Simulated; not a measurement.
# Ni3Ga3Ti3, r2SCAN +U: a self-consistent calculation at fixed positions

Program: an electronic-structure code (development build), plane waves with its own PAW datasets. The cell matches entry 1522447 of the Crystallography Open Database, at 0.990 times its volume per atom.

## Input

Lengths are in Å, energies in eV and positions fractional. Keys for the starting density, mixing and convergence are left out.

```yaml
crystal:
  lattice:
    - [3.387455, 5.867244, 0.0]
    - [-3.387455, 5.867244, 0.0]
    - [0.0, 0.0, 3.156243]
  atoms:
    - { symbol: Ni, position: [0.0, 0.0, 0.5] }
    - { symbol: Ni, position: [0.3333, 0.3334, 0.0] }
    - { symbol: Ni, position: [0.6667, 0.6666, 0.0] }
    - { symbol: Ga, position: [0.273, 0.727, 0.0] }
    - { symbol: Ga, position: [0.727, 0.0, 0.0] }
    - { symbol: Ga, position: [0.0, 0.273, 0.0] }
    - { symbol: Ti, position: [0.615, 0.385, 0.5] }
    - { symbol: Ti, position: [0.385, 0.0, 0.5] }
    - { symbol: Ti, position: [0.0, 0.615, 0.5] }
kpoints:
  mp_grid: { grid: [3, 3, 6], shift: [0.0, 0.0, 0.5] }
magnetization:
  spin_polarized: false
scf:
  occupations: { method: fermi_dirac }
  lower_state_search: "off"
hamiltonian:
  pseudopotentials: { kind: paw }
  xc: r2scan
  hubbard:
    projectors: atomic
    sites:
      - { species: Ni, l: d, u_eff: 4.05 }
      - { species: Ti, l: d, u_eff: 5.38 }
basis:
  ecutwfc: 500
```

## Result

- Free energy: -36402.7965 eV per cell, -4044.7552 eV per atom (its zero depends on the PAW datasets)
- Energy extrapolated to zero smearing: -36402.7255 eV per cell
- Valence electrons: 129
- k-points at the start of the run: 12
- Spin: not polarised

Electrons near each atom are the smooth valence density's integral over a sphere (radii in Å: Ni 1.38, Ga 1.40, Ti 1.40). The spheres may overlap, only waves up to 11 Å⁻¹ are summed, and the values aren't ionic charges.

| Atom | Electrons |
|---|---|
| Ni 1 | 18.18 |
| Ni 2 | 18.03 |
| Ni 3 | 18.03 |
| Ga 4 | 12.43 |
| Ga 5 | 12.43 |
| Ga 6 | 12.43 |
| Ti 7 | 10.87 |
| Ti 8 | 10.87 |
| Ti 9 | 10.87 |

Eigenvalues of the Hubbard occupation matrices (for one spin):

- Ni 1 3d: 0.92 0.92 0.92 0.92 0.96
- Ni 2 3d: 0.92 0.92 0.93 0.94 0.94
- Ni 3 3d: 0.92 0.92 0.93 0.94 0.94
- Ti 7 3d: 0.17 0.18 0.20 0.51 0.74
- Ti 8 3d: 0.17 0.18 0.20 0.51 0.74
- Ti 9 3d: 0.17 0.18 0.20 0.51 0.74

Long-wave Fourier components of the smooth valence density, as its integral over the cell times exp(-iG·r), in electrons:

| h k l | d, Å | Re | Im |
|---|---|---|---|
| 0 1 0 | 5.867 | 3.13 | 0.00 |
| 1 1 0 | 5.867 | 3.15 | 0.00 |
| 1 0 0 | 5.867 | 3.15 | 0.00 |
| 1 2 0 | 3.388 | 20.5 | 3.65 |
| 1 -1 0 | 3.388 | 20.5 | 3.65 |
| 2 1 0 | 3.388 | 20.5 | -3.65 |
| 0 0 1 | 3.156 | 19.5 | 0.00 |
| 0 2 0 | 2.934 | 0.65 | 0.00 |
| 2 2 0 | 2.934 | 0.62 | 0.00 |
| 2 0 0 | 2.934 | 0.62 | 0.00 |
| 0 1 1 | 2.780 | -16.9 | 0.00 |
| 0 1 -1 | 2.780 | -16.9 | 0.00 |
| 1 1 1 | 2.780 | -16.8 | 0.00 |
| 1 1 -1 | 2.780 | -16.8 | 0.00 |

This state isn't known to be the ground state.
